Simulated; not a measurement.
# Nd2Mn4Si4, PBE: a self-consistent calculation at fixed positions

Program: an electronic-structure code (development build), plane waves with its own PAW datasets. The cell is disordered. It was generated, and needn't be a real material.

## Input

Lengths are in Å, energies in eV and positions fractional. Keys for the starting density, mixing and convergence are left out.

```yaml
crystal:
  lattice:
    - [4.323259, 0.044342, -0.353378]
    - [-0.087923, 7.056999, -0.410793]
    - [-0.319247, -0.240925, 5.594984]
  atoms:
    - { symbol: Nd, position: [0.480624, 0.2719, 0.659652] }
    - { symbol: Nd, position: [0.700985, 0.733218, 0.045733] }
    - { symbol: Mn, position: [0.17275, 0.92541, 0.743242] }
    - { symbol: Mn, position: [0.827603, 0.39653, 0.300605] }
    - { symbol: Mn, position: [0.377714, 0.172773, 0.140565] }
    - { symbol: Mn, position: [0.450734, 0.676363, 0.496751] }
    - { symbol: Si, position: [0.005693, 0.066908, 0.382362] }
    - { symbol: Si, position: [0.997517, 0.506956, 0.729649] }
    - { symbol: Si, position: [0.237178, 0.494244, 0.107457] }
    - { symbol: Si, position: [0.854313, 0.097819, 0.997341] }
kpoints:
  mp_grid: { grid: [4, 3, 3], shift: [0.0, 0.5, 0.5] }
magnetization:
  spin_polarized: false
scf:
  occupations: { method: fermi_dirac }
hamiltonian:
  pseudopotentials: { kind: paw }
  xc: pbe
basis:
  ecutwfc: 420
```

## Result

- Free energy: -32795.4122 eV per cell, -3279.5412 eV per atom (its zero depends on the PAW datasets)
- Energy extrapolated to zero smearing: -32794.8516 eV per cell
- Valence electrons: 104
- k-points at the start of the run: 19
- Spin: not polarised

Electrons near each atom are the smooth valence density's integral over a sphere (radii in Å: Nd 1.40, Mn 1.40, Si 1.40). The spheres may overlap, only waves up to 11 Å⁻¹ are summed, and the values aren't ionic charges.

| Atom | Electrons |
|---|---|
| Nd 1 | 11.82 |
| Nd 2 | 11.77 |
| Mn 3 | 14.51 |
| Mn 4 | 14.75 |
| Mn 5 | 14.92 |
| Mn 6 | 14.28 |
| Si 7 | 3.68 |
| Si 8 | 3.62 |
| Si 9 | 3.82 |
| Si 10 | 3.95 |

Long-wave Fourier components of the smooth valence density, as its integral over the cell times exp(-iG·r), in electrons:

| h k l | d, Å | Re | Im |
|---|---|---|---|
| 0 1 0 | 7.034 | -2.15 | -5.12 |
| 0 0 1 | 5.527 | -2.44 | -4.61 |
| 0 1 -1 | 4.575 | 21.9 | -15.8 |
| 1 0 0 | 4.296 | -15.3 | -5.13 |
| 0 1 1 | 4.147 | -0.88 | 10.3 |
| 1 -1 0 | 3.685 | 4.79 | -18.6 |
| 1 1 0 | 3.647 | 2.29 | -16.4 |
| 1 0 -1 | 3.646 | -10.1 | 2.47 |
| 0 2 0 | 3.517 | -13.8 | -0.61 |
| 1 1 -1 | 3.315 | -13.3 | -6.14 |
| 1 0 1 | 3.184 | 19.5 | 4.44 |
| 1 -1 -1 | 3.164 | 2.31 | -13.1 |
| 0 2 -1 | 3.112 | 7.38 | -8.17 |
| 1 -1 1 | 2.976 | 13.1 | -3.72 |

This state isn't known to be the ground state.
